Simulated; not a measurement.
# Rb4Pb2P4, PBE: a self-consistent calculation at fixed positions

Program: an electronic-structure code (development build), plane waves with its own PAW datasets. The cell is a known structure type with other elements put in, at an estimated volume. It was generated, and needn't be a real material.

## Input

Lengths are in Å, energies in eV and positions fractional. Keys for the starting density, mixing and convergence are left out.

```yaml
crystal:
  lattice:
    - [0.0, 0.0, 6.85271]
    - [6.897131, -3.679062, 3.426355]
    - [6.897131, 3.679062, -3.426355]
  atoms:
    - { symbol: Rb, position: [0.3417, 0.0125, 0.6959] }
    - { symbol: Rb, position: [0.6583, 0.9875, 0.3041] }
    - { symbol: Rb, position: [0.1583, 0.6959, 0.0125] }
    - { symbol: Rb, position: [0.8417, 0.3041, 0.9875] }
    - { symbol: Pb, position: [0.25, 0.5, 0.5] }
    - { symbol: Pb, position: [0.75, 0.5, 0.5] }
    - { symbol: P, position: [0.3189, 0.7838, 0.4216] }
    - { symbol: P, position: [0.6811, 0.2162, 0.5784] }
    - { symbol: P, position: [0.1811, 0.4216, 0.7838] }
    - { symbol: P, position: [0.8189, 0.5784, 0.2162] }
kpoints:
  mp_grid: { grid: [4, 3, 3], shift: [0.0, 0.5, 0.5] }
magnetization:
  spin_polarized: false
scf:
  occupations: { method: fermi_dirac }
  lower_state_search: "off"
hamiltonian:
  pseudopotentials: { kind: paw }
  xc: pbe
basis:
  ecutwfc: 420
```

## Result

- Free energy: -39906.6219 eV per cell, -3990.6622 eV per atom (its zero depends on the PAW datasets)
- Energy extrapolated to zero smearing: -39906.6197 eV per cell
- Valence electrons: 84
- k-points at the start of the run: 14
- Spin: not polarised

Electrons near each atom are the smooth valence density's integral over a sphere (radii in Å: Rb 1.40, Pb 1.40, P 1.39). The spheres may overlap, only waves up to 11 Å⁻¹ are summed, and the values aren't ionic charges.

| Atom | Electrons |
|---|---|
| Rb 1 | 7.46 |
| Rb 2 | 7.46 |
| Rb 3 | 7.46 |
| Rb 4 | 7.46 |
| Pb 5 | 12.19 |
| Pb 6 | 12.19 |
| P 7 | 4.40 |
| P 8 | 4.40 |
| P 9 | 4.40 |
| P 10 | 4.40 |

Long-wave Fourier components of the smooth valence density, as its integral over the cell times exp(-iG·r), in electrons:

| h k l | d, Å | Re | Im |
|---|---|---|---|
| 0 1 1 | 6.897 | 21.4 | 0.00 |
| 0 1 0 | 6.492 | -19.8 | 0.00 |
| 0 0 1 | 6.492 | -19.8 | 0.00 |
| 1 0 -2 | 4.056 | 7.74 | 0.00 |
| 1 2 0 | 4.056 | -7.74 | 0.00 |
| 1 1 1 | 4.056 | 7.74 | 0.00 |
| 1 -1 -1 | 4.056 | -7.74 | 0.00 |
| 0 2 1 | 3.899 | -27.6 | 0.00 |
| 0 1 2 | 3.899 | -27.6 | 0.00 |
| 0 1 -1 | 3.679 | 2.72 | 0.00 |
| 0 2 2 | 3.449 | -7.78 | 0.00 |
| 2 1 -1 | 3.426 | 12.5 | 0.00 |
| 0 2 0 | 3.246 | 16.3 | 0.00 |
| 0 0 2 | 3.246 | 16.3 | 0.00 |

This state isn't known to be the ground state.
